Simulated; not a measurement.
# Ca2Bi4, PBE: a self-consistent calculation at fixed positions

Program: an electronic-structure code (development build), plane waves with its own PAW datasets. The cell is strained, with displaced atoms. It was generated, and needn't be a real material.

## Input

Lengths are in Å, energies in eV and positions fractional. Keys for the starting density, mixing and convergence are left out.

```yaml
crystal:
  lattice:
    - [4.693136, 0.001878, -0.00101]
    - [2.343155, -8.528962, 0.002957]
    - [0.000992, 0.001871, -4.611937]
  atoms:
    - { symbol: Ca, position: [0.127623, 0.784937, 0.712461] }
    - { symbol: Ca, position: [0.896065, 0.209865, 0.293271] }
    - { symbol: Bi, position: [0.348208, 0.152462, 0.814627] }
    - { symbol: Bi, position: [0.560936, 0.804245, 0.274287] }
    - { symbol: Bi, position: [0.753254, 0.477418, 0.727887] }
    - { symbol: Bi, position: [0.269597, 0.561543, 0.279112] }
kpoints:
  mp_grid: { grid: [4, 2, 4], shift: [0.0, 0.5, 0.5] }
magnetization:
  spin_polarized: false
scf:
  occupations: { method: methfessel_paxton, width: 0.1246 }
  lower_state_search: "off"
hamiltonian:
  pseudopotentials: { kind: paw }
  xc: pbe
basis:
  ecutwfc: 420
```

## Result

- Free energy: -53220.7413 eV per cell, -8870.1235 eV per atom (its zero depends on the PAW datasets)
- Energy extrapolated to zero smearing: -53220.7407 eV per cell
- Valence electrons: 80
- k-points at the start of the run: 16
- Spin: not polarised

Electrons near each atom are the smooth valence density's integral over a sphere (radii in Å: Ca 1.40, Bi 1.40). The spheres may overlap, only waves up to 11 Å⁻¹ are summed, and the values aren't ionic charges.

| Atom | Electrons |
|---|---|
| Ca 1 | 8.60 |
| Ca 2 | 8.46 |
| Bi 3 | 12.87 |
| Bi 4 | 12.95 |
| Bi 5 | 12.88 |
| Bi 6 | 12.99 |

Long-wave Fourier components of the smooth valence density, as its integral over the cell times exp(-iG·r), in electrons:

| h k l | d, Å | Re | Im |
|---|---|---|---|
| 0 1 0 | 8.530 | -9.50 | 4.97 |
| 0 0 1 | 4.612 | -4.59 | -0.53 |
| 1 0 0 | 4.526 | -6.88 | -5.73 |
| 1 1 0 | 4.524 | 0.34 | -10.3 |
| 0 2 0 | 4.265 | -6.85 | -8.21 |
| 0 1 -1 | 4.058 | -5.42 | -6.26 |
| 0 1 1 | 4.056 | 13.7 | -3.98 |
| 1 -1 0 | 3.621 | -6.54 | 0.82 |
| 1 2 0 | 3.618 | -15.4 | 2.81 |
| 1 0 1 | 3.231 | -2.47 | 1.20 |
| 1 1 1 | 3.230 | -2.99 | -3.75 |
| 1 1 -1 | 3.229 | -8.68 | 5.93 |
| 1 0 -1 | 3.229 | -3.12 | -6.76 |
| 0 2 -1 | 3.132 | 1.02 | -8.59 |

This state isn't known to be the ground state.
